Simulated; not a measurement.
# Nb4Cr4N4, LDA +U: a self-consistent calculation at fixed positions

Program: an electronic-structure code (development build), plane waves with its own PAW datasets. The cell matches entry 2101587 of the Crystallography Open Database, at 0.963 times its volume per atom.

## Input

Lengths are in Å, energies in eV and positions fractional. Keys for the starting density, mixing and convergence are left out.

```yaml
crystal:
  lattice:
    - [4.23015147, 0.0, 0.0]
    - [0.0, 4.23015147, 0.0]
    - [0.0, 0.0, 7.26918393]
  atoms:
    - { symbol: Nb, position: [0.0, 0.5, 0.675], spin: -1.0 }
    - { symbol: Nb, position: [0.5, 0.0, 0.675], spin: 1.0 }
    - { symbol: Nb, position: [0.0, 0.0, 0.325], spin: 1.0 }
    - { symbol: Nb, position: [0.5, 0.5, 0.325], spin: -1.0 }
    - { symbol: Cr, position: [0.0, 0.0, 0.915], spin: -3.0 }
    - { symbol: Cr, position: [0.5, 0.5, 0.915], spin: 3.0 }
    - { symbol: Cr, position: [0.0, 0.5, 0.095], spin: -3.0 }
    - { symbol: Cr, position: [0.5, 0.0, 0.095], spin: 3.0 }
    - { symbol: "N", position: [0.0, 0.0, 0.625] }
    - { symbol: "N", position: [0.5, 0.5, 0.625] }
    - { symbol: "N", position: [0.0, 0.5, 0.375] }
    - { symbol: "N", position: [0.5, 0.0, 0.375] }
kpoints:
  mp_grid: { grid: [4, 4, 3], shift: [0.0, 0.0, 0.5] }
magnetization:
  spin_polarized: true
scf:
  occupations: { method: fermi_dirac }
hamiltonian:
  pseudopotentials: { kind: paw }
  xc: lda
  hubbard:
    projectors: all-electron-ortho-atomic
    sites:
      - { species: Cr, l: d, u_eff: 1.54 }
      - { species: Nb, l: d, u_eff: 3.26 }
basis:
  ecutwfc: 420
```

## Result

- Free energy: -32546.1568 eV per cell, -2712.1797 eV per atom (its zero depends on the PAW datasets)
- Energy extrapolated to zero smearing: -32546.0657 eV per cell
- Valence electrons: 128
- k-points at the start of the run: 26 (the crystal's symmetry wasn't imposed)
- Spin: collinear
- Total spin moment of the cell: about 0.2 μB

Electrons near each atom are the smooth valence density's integral over a sphere (radii in Å: Nb 1.40, Cr 1.40, N 1.02). The spheres may overlap, only waves up to 11 Å⁻¹ are summed, and the values aren't ionic charges. The spin moments are the program's own, from other spheres that don't overlap.

| Atom | Electrons | Spin moment, μB |
|---|---|---|
| Nb 1 | 11.86 | -0.13 |
| Nb 2 | 11.86 | -0.13 |
| Nb 3 | 11.91 | 0.13 |
| Nb 4 | 11.91 | 0.13 |
| Cr 5 | 13.91 | 1.05 |
| Cr 6 | 13.91 | 1.05 |
| Cr 7 | 14.02 | -0.95 |
| Cr 8 | 14.02 | -0.95 |
| N 9 | 5.14 | 0.01 |
| N 10 | 5.14 | 0.01 |
| N 11 | 5.17 | -0.01 |
| N 12 | 5.17 | -0.01 |

Long-wave Fourier components of the smooth valence density, as the integral over the cell of the density times exp(-iG·r), in electrons:

| h k l | d, Å | Re | Im |
|---|---|---|---|
| 0 0 1 | 7.269 | 9.90 | -1.39 |
| 0 0 2 | 3.635 | -1.17 | -1.14 |
| 1 1 1 | 2.766 | 0.58 | 5.96 |
| 1 1 -1 | 2.766 | 0.58 | -5.96 |
| 1 -1 1 | 2.766 | 0.58 | 5.96 |
| 1 -1 -1 | 2.766 | 0.58 | -5.96 |
| 0 0 3 | 2.423 | 24.0 | 0.39 |
| 1 1 2 | 2.310 | 1.73 | 32.4 |
| 1 1 -2 | 2.310 | 1.73 | -32.4 |
| 1 -1 2 | 2.310 | 1.73 | 32.4 |
| 1 -1 -2 | 2.310 | 1.73 | -32.4 |
| 0 2 0 | 2.115 | 53.3 | 0.00 |
| 2 0 0 | 2.115 | 53.3 | 0.00 |
| 0 2 1 | 2.031 | 9.40 | -0.74 |

This state isn't known to be the ground state.
